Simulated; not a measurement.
# Se2LiK2, PBE: a self-consistent calculation at fixed positions

Program: an electronic-structure code (development build), plane waves with its own PAW datasets. The cell is a crystal's, with a point defect. It was generated, and needn't be a real material.

## Input

Lengths are in Å, energies in eV and positions fractional. Keys for the starting density, mixing and convergence are left out.

```yaml
crystal:
  lattice:
    - [4.702753, -0.059452, 0.001866]
    - [-0.059452, 4.854162, 0.016603]
    - [0.002976, 0.026478, 7.426959]
  atoms:
    - { symbol: Se, position: [0.256468, 0.178333, 0.211234] }
    - { symbol: Se, position: [0.785805, 0.766818, 0.778867] }
    - { symbol: Li, position: [0.787861, 0.247865, 0.005894] }
    - { symbol: K, position: [0.227285, 0.216446, 0.652743] }
    - { symbol: K, position: [0.703364, 0.796832, 0.29211] }
kpoints:
  mp_grid: { grid: [4, 4, 3], shift: [0.5, 0.5, 0.0] }
magnetization:
  spin_polarized: false
scf:
  occupations: { method: fermi_dirac }
  lower_state_search: "off"
hamiltonian:
  pseudopotentials: { kind: paw }
  xc: pbe
basis:
  ecutwfc: 420
```

## Result

- Free energy: -14222.3827 eV per cell, -2844.4765 eV per atom (its zero depends on the PAW datasets)
- Energy extrapolated to zero smearing: -14222.2803 eV per cell
- Valence electrons: 53
- k-points at the start of the run: 24
- Spin: not polarised

Electrons near each atom are the smooth valence density's integral over a sphere (radii in Å: Se 1.40, Li 1.40, K 1.40). The spheres may overlap, only waves up to 11 Å⁻¹ are summed, and the values aren't ionic charges.

| Atom | Electrons |
|---|---|
| Se 1 | 14.92 |
| Se 2 | 14.84 |
| Li 3 | 2.44 |
| K 4 | 7.83 |
| K 5 | 7.86 |

Long-wave Fourier components of the smooth valence density, as its integral over the cell times exp(-iG·r), in electrons:

| h k l | d, Å | Re | Im |
|---|---|---|---|
| 0 0 1 | 7.427 | 2.41 | -1.07 |
| 0 1 0 | 4.853 | 10.9 | -1.10 |
| 1 0 0 | 4.702 | 2.04 | 1.56 |
| 0 1 1 | 4.076 | -12.8 | -5.43 |
| 0 1 -1 | 4.050 | 13.5 | 4.18 |
| 1 0 1 | 3.974 | -13.0 | 8.85 |
| 1 0 -1 | 3.971 | 14.6 | -2.62 |
| 0 0 2 | 3.713 | -27.7 | -4.15 |
| 1 -1 0 | 3.420 | 30.6 | -3.76 |
| 1 1 0 | 3.336 | -30.5 | -3.17 |
| 1 -1 -1 | 3.111 | -0.87 | -3.02 |
| 1 -1 1 | 3.101 | -2.31 | -0.09 |
| 1 1 1 | 3.049 | -4.71 | 0.73 |
| 1 1 -1 | 3.037 | 7.95 | -0.31 |

This state isn't known to be the ground state.
